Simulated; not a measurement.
# Al2Ag2, PBE: a self-consistent calculation at fixed positions

Program: an electronic-structure code (development build), plane waves with its own PAW datasets. The cell is strained, with displaced atoms. It was generated, and needn't be a real material.

## Input

Lengths are in Å, energies in eV and positions fractional. Keys for the starting density, mixing and convergence are left out.

```yaml
crystal:
  lattice:
    - [3.023835, 0.016388, 0.015517]
    - [-1.497725, 2.655297, -0.010462]
    - [-1.460453, 0.870233, 9.233678]
  atoms:
    - { symbol: Al, position: [0.306683, 0.592246, 0.125329] }
    - { symbol: Al, position: [0.630249, 0.337177, 0.886056] }
    - { symbol: Ag, position: [0.833877, 0.093218, 0.663235] }
    - { symbol: Ag, position: [0.085951, 0.836306, 0.33673] }
kpoints:
  mp_grid: { grid: [7, 7, 2], shift: [0.5, 0.5, 0.5] }
magnetization:
  spin_polarized: false
scf:
  occupations: { method: cold, width: 0.1465 }
  lower_state_search: "off"
hamiltonian:
  pseudopotentials: { kind: paw }
  xc: pbe
basis:
  ecutwfc: 420
```

## Result

- Free energy: -16255.8588 eV per cell, -4063.9647 eV per atom (its zero depends on the PAW datasets)
- Energy extrapolated to zero smearing: -16255.8594 eV per cell
- Valence electrons: 44
- k-points at the start of the run: 49
- Spin: not polarised

Electrons near each atom are the smooth valence density's integral over a sphere (radii in Å: Al 1.40, Ag 1.40). The spheres may overlap, only waves up to 11 Å⁻¹ are summed, and the values aren't ionic charges.

| Atom | Electrons |
|---|---|
| Al 1 | 2.13 |
| Al 2 | 2.06 |
| Ag 3 | 18.04 |
| Ag 4 | 18.09 |

Long-wave Fourier components of the smooth valence density, as its integral over the cell times exp(-iG·r), in electrons:

| h k l | d, Å | Re | Im |
|---|---|---|---|
| 0 0 1 | 9.242 | -15.1 | -0.13 |
| 0 0 2 | 4.621 | -14.4 | -0.03 |
| 0 0 3 | 3.081 | 25.0 | 0.09 |
| 0 1 0 | 2.652 | 15.1 | 3.39 |
| 1 0 0 | 2.632 | 15.2 | 3.93 |
| 0 1 1 | 2.615 | 5.73 | 1.30 |
| 1 -1 -1 | 2.603 | 19.2 | 0.59 |
| 1 0 -1 | 2.591 | 5.43 | 1.38 |
| 1 -1 0 | 2.577 | -0.71 | -0.01 |
| 0 1 -1 | 2.488 | -20.7 | -4.65 |
| 1 0 1 | 2.475 | -20.3 | -5.21 |
| 1 -1 -2 | 2.441 | -18.5 | -0.56 |
| 0 1 2 | 2.399 | -19.4 | -4.38 |
| 1 0 -2 | 2.378 | -19.0 | -4.87 |

This state isn't known to be the ground state.
